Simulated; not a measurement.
# Ti2Cu2Li2O8, PBE +U: a self-consistent calculation at fixed positions

Program: an electronic-structure code (development build), plane waves with its own PAW datasets. The cell is a known structure type with other elements put in, at an estimated volume. It was generated, and needn't be a real material.

## Input

Lengths are in Å, energies in eV and positions fractional. Keys for the starting density, mixing and convergence are left out.

```yaml
crystal:
  lattice:
    - [0.0, 5.85826333, 0.0]
    - [5.69895002, 0.0, 0.0]
    - [2.84947501, 2.92913167, -4.41134309]
  atoms:
    - { symbol: Ti, position: [0.637, 0.387, 0.226], spin: 1.0 }
    - { symbol: Ti, position: [0.363, 0.613, 0.774], spin: 1.0 }
    - { symbol: Cu, position: [0.0, 0.0, 0.0], spin: 1.0 }
    - { symbol: Cu, position: [0.5, 0.0, 0.0], spin: 1.0 }
    - { symbol: Li, position: [0.0, 0.0, 0.5] }
    - { symbol: Li, position: [0.0, 0.5, 0.5] }
    - { symbol: O, position: [0.285, 0.275, 0.45] }
    - { symbol: O, position: [0.765, 0.275, 0.45] }
    - { symbol: O, position: [0.715, 0.725, 0.55] }
    - { symbol: O, position: [0.235, 0.725, 0.55] }
    - { symbol: O, position: [0.25, 0.23, 0.0] }
    - { symbol: O, position: [0.25, 0.77, 0.0] }
    - { symbol: O, position: [0.75, 0.23, 0.0] }
    - { symbol: O, position: [0.75, 0.77, 0.0] }
kpoints:
  mp_grid: { grid: [4, 4, 4], shift: [0.0, 0.0, 0.5] }
magnetization:
  spin_polarized: true
scf:
  occupations: { method: fermi_dirac, width: 0.0611 }
hamiltonian:
  pseudopotentials: { kind: paw }
  xc: pbe
  hubbard:
    projectors: all-electron-ortho-atomic
    sites:
      - { species: Cu, l: d, u_eff: 6.22 }
      - { species: Ti, l: d, u_eff: 4.46 }
basis:
  ecutwfc: 420
```

## Result

- Free energy: -23192.3907 eV per cell, -1656.5993 eV per atom (its zero depends on the PAW datasets)
- Energy extrapolated to zero smearing: -23192.3503 eV per cell
- Valence electrons: 116
- k-points at the start of the run: 32 (the crystal's symmetry wasn't imposed)
- Spin: collinear
- Total spin moment of the cell: about 0.0 μB

Electrons near each atom are the smooth valence density's integral over a sphere (radii in Å: Ti 1.40, Cu 1.40, Li 1.40, O 0.95). The spheres may overlap, only waves up to 11 Å⁻¹ are summed, and the values aren't ionic charges. The spin moments are the program's own, from other spheres that don't overlap.

| Atom | Electrons | Spin moment, μB |
|---|---|---|
| Ti 1 | 12.94 | 0.04 |
| Ti 2 | 12.94 | 0.04 |
| Cu 3 | 18.92 | 0.52 |
| Cu 4 | 18.92 | 0.52 |
| Li 5 | 3.21 | 0.00 |
| Li 6 | 3.21 | 0.00 |
| O 7 | 5.69 | -0.21 |
| O 8 | 5.69 | -0.21 |
| O 9 | 5.69 | -0.21 |
| O 10 | 5.69 | -0.21 |
| O 11 | 5.72 | -0.02 |
| O 12 | 5.72 | -0.02 |
| O 13 | 5.72 | -0.02 |
| O 14 | 5.72 | -0.02 |

Long-wave Fourier components of the smooth valence density, as its integral over the cell times exp(-iG·r), in electrons:

| h k l | d, Å | Re | Im |
|---|---|---|---|
| 1 0 1 | 4.880 | 8.94 | 0.00 |
| 1 0 0 | 4.880 | -8.94 | 0.00 |
| 0 1 0 | 4.787 | 18.6 | 0.00 |
| 0 1 1 | 4.787 | 18.6 | 0.00 |
| 0 0 1 | 4.411 | 31.8 | 0.00 |
| 1 1 2 | 2.997 | -14.5 | 0.00 |
| 1 -1 1 | 2.997 | -14.5 | 0.00 |
| 1 1 0 | 2.997 | 14.5 | 0.00 |
| 1 -1 -1 | 2.997 | 14.5 | 0.00 |
| 2 0 1 | 2.929 | 10.7 | 0.00 |
| 0 2 1 | 2.849 | 38.8 | 0.00 |
| 1 0 2 | 2.628 | 13.5 | 0.00 |
| 1 0 -1 | 2.628 | -13.5 | 0.00 |
| 0 1 2 | 2.613 | 43.3 | 0.00 |

This state isn't known to be the ground state.
